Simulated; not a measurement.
# Cs2N2O6, PBE: a self-consistent calculation at fixed positions

Program: an electronic-structure code (development build), plane waves with its own PAW datasets. The cell is strained, with displaced atoms. It was generated, and needn't be a real material.

## Input

Lengths are in Å, energies in eV and positions fractional. Keys for the starting density, mixing and convergence are left out.

```yaml
crystal:
  lattice:
    - [5.796575, -0.062048, 0.00631]
    - [-0.054671, 5.139116, 0.043443]
    - [0.005382, 0.042049, 5.017125]
  atoms:
    - { symbol: Cs, position: [0.01467, 0.47451, 0.603445] }
    - { symbol: Cs, position: [0.468189, 0.976177, 0.417532] }
    - { symbol: "N", position: [0.983702, 0.977522, 0.002651] }
    - { symbol: "N", position: [0.498813, 0.492005, 0.005665] }
    - { symbol: O, position: [0.180229, 0.024546, 0.881886] }
    - { symbol: O, position: [0.814322, 0.017212, 0.875563] }
    - { symbol: O, position: [0.661427, 0.481569, 0.123928] }
    - { symbol: O, position: [0.344817, 0.4736, 0.12977] }
    - { symbol: O, position: [0.971563, 0.986032, 0.215242] }
    - { symbol: O, position: [0.512089, 0.487653, 0.743192] }
kpoints:
  mp_grid: { grid: [3, 4, 4], shift: [0.0, 0.0, 0.5] }
magnetization:
  spin_polarized: false
scf:
  occupations: { method: fermi_dirac }
  lower_state_search: "off"
hamiltonian:
  pseudopotentials: { kind: paw }
  xc: pbe
basis:
  ecutwfc: 420
```

## Result

- Free energy: -15503.9140 eV per cell, -1550.3914 eV per atom (its zero depends on the PAW datasets)
- Energy extrapolated to zero smearing: -15503.9140 eV per cell
- Valence electrons: 64
- k-points at the start of the run: 24
- Spin: not polarised

Electrons near each atom are the smooth valence density's integral over a sphere (radii in Å: Cs 1.40, N 1.02, O 0.95). The spheres may overlap, only waves up to 11 Å⁻¹ are summed, and the values aren't ionic charges.

| Atom | Electrons |
|---|---|
| Cs 1 | 6.74 |
| Cs 2 | 6.73 |
| N 3 | 7.69 |
| N 4 | 7.90 |
| O 5 | 5.93 |
| O 6 | 6.17 |
| O 7 | 6.39 |
| O 8 | 6.46 |
| O 9 | 6.49 |
| O 10 | 5.90 |

Long-wave Fourier components of the smooth valence density, as the integral over the cell of the density times exp(-iG·r), in electrons:

| h k l | d, Å | Re | Im |
|---|---|---|---|
| 1 0 0 | 5.796 | -1.57 | 0.12 |
| 0 1 0 | 5.138 | -0.02 | -2.61 |
| 0 0 1 | 5.017 | 14.5 | 0.45 |
| 1 -1 0 | 3.886 | 18.0 | 0.00 |
| 1 1 0 | 3.804 | 17.2 | 0.68 |
| 1 0 1 | 3.798 | 0.79 | 3.49 |
| 1 0 -1 | 3.788 | 0.57 | -0.10 |
| 0 1 1 | 3.620 | 2.62 | -1.92 |
| 0 1 -1 | 3.559 | -0.17 | -1.16 |
| 1 -1 -1 | 3.089 | 18.7 | 0.33 |
| 1 -1 1 | 3.056 | 17.4 | -2.29 |
| 1 1 1 | 3.052 | 18.6 | 0.89 |
| 1 1 -1 | 3.011 | 15.5 | 3.22 |
| 2 0 0 | 2.898 | 9.57 | 1.94 |

This state isn't known to be the ground state.
